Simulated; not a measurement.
# Cl2K4Be, r2SCAN: a self-consistent calculation at fixed positions

Program: an electronic-structure code (development build), plane waves with its own PAW datasets. The cell is a known structure type with other elements put in, then strained and with its atoms displaced. It was generated, and needn't be a real material.

## Input

Lengths are in Å, energies in eV and positions fractional. Keys for the starting density, mixing and convergence are left out.

```yaml
crystal:
  lattice:
    - [5.57545, -0.073899, -0.064588]
    - [-2.851724, 5.075002, 0.050912]
    - [-0.054163, -3.32647, 8.447946]
  atoms:
    - { symbol: Cl, position: [0.084971, 0.162488, 0.235812] }
    - { symbol: Cl, position: [0.92213, 0.844719, 0.759373] }
    - { symbol: K, position: [0.375702, 0.744543, 0.123337] }
    - { symbol: K, position: [0.615456, 0.246854, 0.870198] }
    - { symbol: K, position: [0.205387, 0.417389, 0.623429] }
    - { symbol: K, position: [0.786287, 0.570799, 0.374562] }
    - { symbol: Be, position: [0.993357, 0.990917, 0.003806] }
kpoints:
  mp_grid: { grid: [4, 4, 2], shift: [0.0, 0.5, 0.0] }
magnetization:
  spin_polarized: false
scf:
  occupations: { method: fermi_dirac }
  lower_state_search: "off"
hamiltonian:
  pseudopotentials: { kind: paw }
  xc: r2scan
basis:
  ecutwfc: 500
```

## Result

- Free energy: -8433.1935 eV per cell, -1204.7419 eV per atom (its zero depends on the PAW datasets)
- Energy extrapolated to zero smearing: -8433.1306 eV per cell
- Valence electrons: 52
- k-points at the start of the run: 16
- Spin: not polarised

Electrons near each atom are the smooth valence density's integral over a sphere (radii in Å: Cl 1.28, K 1.40, Be 1.31). The spheres may overlap, only waves up to 11 Å⁻¹ are summed, and the values aren't ionic charges.

| Atom | Electrons |
|---|---|
| Cl 1 | 6.28 |
| Cl 2 | 6.25 |
| K 3 | 7.85 |
| K 4 | 7.85 |
| K 5 | 7.82 |
| K 6 | 7.82 |
| Be 7 | 1.93 |

Long-wave Fourier components of the smooth valence density, as its integral over the cell times exp(-iG·r), in electrons:

| h k l | d, Å | Re | Im |
|---|---|---|---|
| 0 0 1 | 8.459 | 2.57 | 0.14 |
| 0 1 -1 | 4.934 | 4.89 | -0.17 |
| 1 -1 0 | 4.862 | 4.42 | -0.09 |
| 1 0 0 | 4.725 | 3.82 | -0.29 |
| 0 1 0 | 4.693 | -4.98 | -0.43 |
| 1 -1 1 | 4.559 | -3.80 | 0.10 |
| 1 0 -1 | 4.534 | -4.72 | -0.34 |
| 0 0 2 | 4.229 | -8.64 | -0.36 |
| 1 -1 -1 | 3.939 | -8.68 | 0.16 |
| 0 1 -2 | 3.931 | -9.60 | 0.65 |
| 1 0 1 | 3.810 | -8.99 | -0.28 |
| 0 1 1 | 3.588 | 12.8 | 1.02 |
| 1 0 -2 | 3.526 | 12.8 | 0.54 |
| 1 -1 2 | 3.495 | 13.3 | 0.08 |

This state isn't known to be the ground state.
